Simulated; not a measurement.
# K2Sn2Sb2, PBE: a self-consistent calculation at fixed positions

Program: an electronic-structure code (development build), plane waves with its own PAW datasets. The cell is disordered. It was generated, and needn't be a real material.

## Input

Lengths are in Å, energies in eV and positions fractional. Keys for the starting density, mixing and convergence are left out.

```yaml
crystal:
  lattice:
    - [6.990401, 0.087181, 0.020089]
    - [0.212166, 6.282901, -0.855618]
    - [0.48201, 0.108431, 5.163917]
  atoms:
    - { symbol: K, position: [0.347969, 0.675176, 0.088282] }
    - { symbol: K, position: [0.543344, 0.128158, 0.732408] }
    - { symbol: Sn, position: [0.041639, 0.823939, 0.637895] }
    - { symbol: Sn, position: [0.01348, 0.318254, 0.250334] }
    - { symbol: Sb, position: [0.674467, 0.59777, 0.536648] }
    - { symbol: Sb, position: [0.818537, 0.902309, 0.168235] }
kpoints:
  mp_grid: { grid: [3, 3, 4], shift: [0.0, 0.0, 0.0] }
magnetization:
  spin_polarized: false
scf:
  occupations: { method: fermi_dirac }
  lower_state_search: "off"
hamiltonian:
  pseudopotentials: { kind: paw }
  xc: pbe
basis:
  ecutwfc: 420
```

## Result

- Free energy: -28093.2530 eV per cell, -4682.2088 eV per atom (its zero depends on the PAW datasets)
- Energy extrapolated to zero smearing: -28093.2039 eV per cell
- Valence electrons: 76
- k-points at the start of the run: 19
- Spin: not polarised

Electrons near each atom are the smooth valence density's integral over a sphere (radii in Å: K 1.40, Sn 1.40, Sb 1.40). The spheres may overlap, only waves up to 11 Å⁻¹ are summed, and the values aren't ionic charges.

| Atom | Electrons |
|---|---|
| K 1 | 7.86 |
| K 2 | 7.84 |
| Sn 3 | 12.13 |
| Sn 4 | 12.07 |
| Sb 5 | 13.08 |
| Sb 6 | 13.07 |

Long-wave Fourier components of the smooth valence density, as its integral over the cell times exp(-iG·r), in electrons:

| h k l | d, Å | Re | Im |
|---|---|---|---|
| 1 0 0 | 6.947 | 11.9 | 15.6 |
| 0 1 0 | 6.295 | 2.11 | 16.2 |
| 0 0 1 | 5.129 | -8.13 | -7.25 |
| 1 1 0 | 4.802 | 1.67 | 3.54 |
| 1 -1 0 | 4.539 | 10.0 | 2.68 |
| 1 0 1 | 4.343 | 1.71 | -19.8 |
| 0 1 -1 | 4.222 | 12.2 | -7.36 |
| 1 0 -1 | 3.939 | -4.65 | 4.38 |
| 0 1 1 | 3.769 | 2.66 | -0.05 |
| 1 -1 1 | 3.684 | 19.8 | 13.4 |
| 1 1 -1 | 3.537 | 9.32 | 4.04 |
| 1 1 1 | 3.475 | -6.11 | 13.4 |
| 2 0 0 | 3.474 | 7.52 | -4.48 |
| 1 -1 -1 | 3.172 | -31.2 | 20.2 |

This state isn't known to be the ground state.
